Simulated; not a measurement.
# Ni3Pr4, r2SCAN: a self-consistent calculation at fixed positions

Program: an electronic-structure code (development build), plane waves with its own PAW datasets. The cell is a crystal's, with a point defect. It was generated, and needn't be a real material.

## Input

Lengths are in Å, energies in eV and positions fractional. Keys for the starting density, mixing and convergence are left out.

```yaml
crystal:
  lattice:
    - [7.82432, 0.036523, -0.019873]
    - [1.93095, -5.348859, 0.007215]
    - [0.011333, 0.010097, -4.433286]
  atoms:
    - { symbol: Ni, position: [0.011704, 0.902144, 0.297513] }
    - { symbol: Ni, position: [0.479201, 0.135132, 0.811895] }
    - { symbol: Ni, position: [0.953251, 0.153625, 0.752073] }
    - { symbol: Pr, position: [0.190947, 0.272, 0.219683] }
    - { symbol: Pr, position: [0.698018, 0.253724, 0.295663] }
    - { symbol: Pr, position: [0.306526, 0.763684, 0.738859] }
    - { symbol: Pr, position: [0.830366, 0.695419, 0.672655] }
kpoints:
  mp_grid: { grid: [3, 4, 4], shift: [0.5, 0.0, 0.5] }
magnetization:
  spin_polarized: false
scf:
  occupations: { method: fermi_dirac, width: 0.0254 }
  lower_state_search: standard
hamiltonian:
  pseudopotentials: { kind: paw }
  xc: r2scan
basis:
  ecutwfc: 500
```

## Result

- Free energy: -45324.9439 eV per cell, -6474.9920 eV per atom (its zero depends on the PAW datasets)
- Energy extrapolated to zero smearing: -45324.8892 eV per cell
- Valence electrons: 106
- k-points at the start of the run: 24
- Spin: not polarised

Electrons near each atom are the smooth valence density's integral over a sphere (radii in Å: Ni 1.38, Pr 1.40). The spheres may overlap, only waves up to 11 Å⁻¹ are summed, and the values aren't ionic charges.

| Atom | Electrons |
|---|---|
| Ni 1 | 17.71 |
| Ni 2 | 17.46 |
| Ni 3 | 17.64 |
| Pr 4 | 10.39 |
| Pr 5 | 10.47 |
| Pr 6 | 10.37 |
| Pr 7 | 10.42 |

Long-wave Fourier components of the smooth valence density, as its integral over the cell times exp(-iG·r), in electrons:

| h k l | d, Å | Re | Im |
|---|---|---|---|
| 1 0 0 | 7.372 | 18.5 | 0.96 |
| 0 1 0 | 5.358 | 29.7 | -16.9 |
| 1 1 0 | 5.251 | 13.5 | 7.14 |
| 0 0 1 | 4.433 | -3.78 | 14.8 |
| 1 0 1 | 3.810 | -12.7 | -19.7 |
| 1 0 -1 | 3.789 | -7.84 | 7.34 |
| 1 -1 0 | 3.774 | 5.03 | -10.2 |
| 2 0 0 | 3.686 | 21.4 | 11.5 |
| 2 1 0 | 3.664 | 21.8 | -5.97 |
| 0 1 -1 | 3.423 | -4.20 | -14.8 |
| 0 1 1 | 3.408 | 6.50 | -4.06 |
| 1 1 1 | 3.388 | 1.50 | -9.99 |
| 1 1 -1 | 3.387 | -17.6 | 10.2 |
| 1 -1 1 | 2.883 | -12.4 | -13.2 |

This state isn't known to be the ground state.
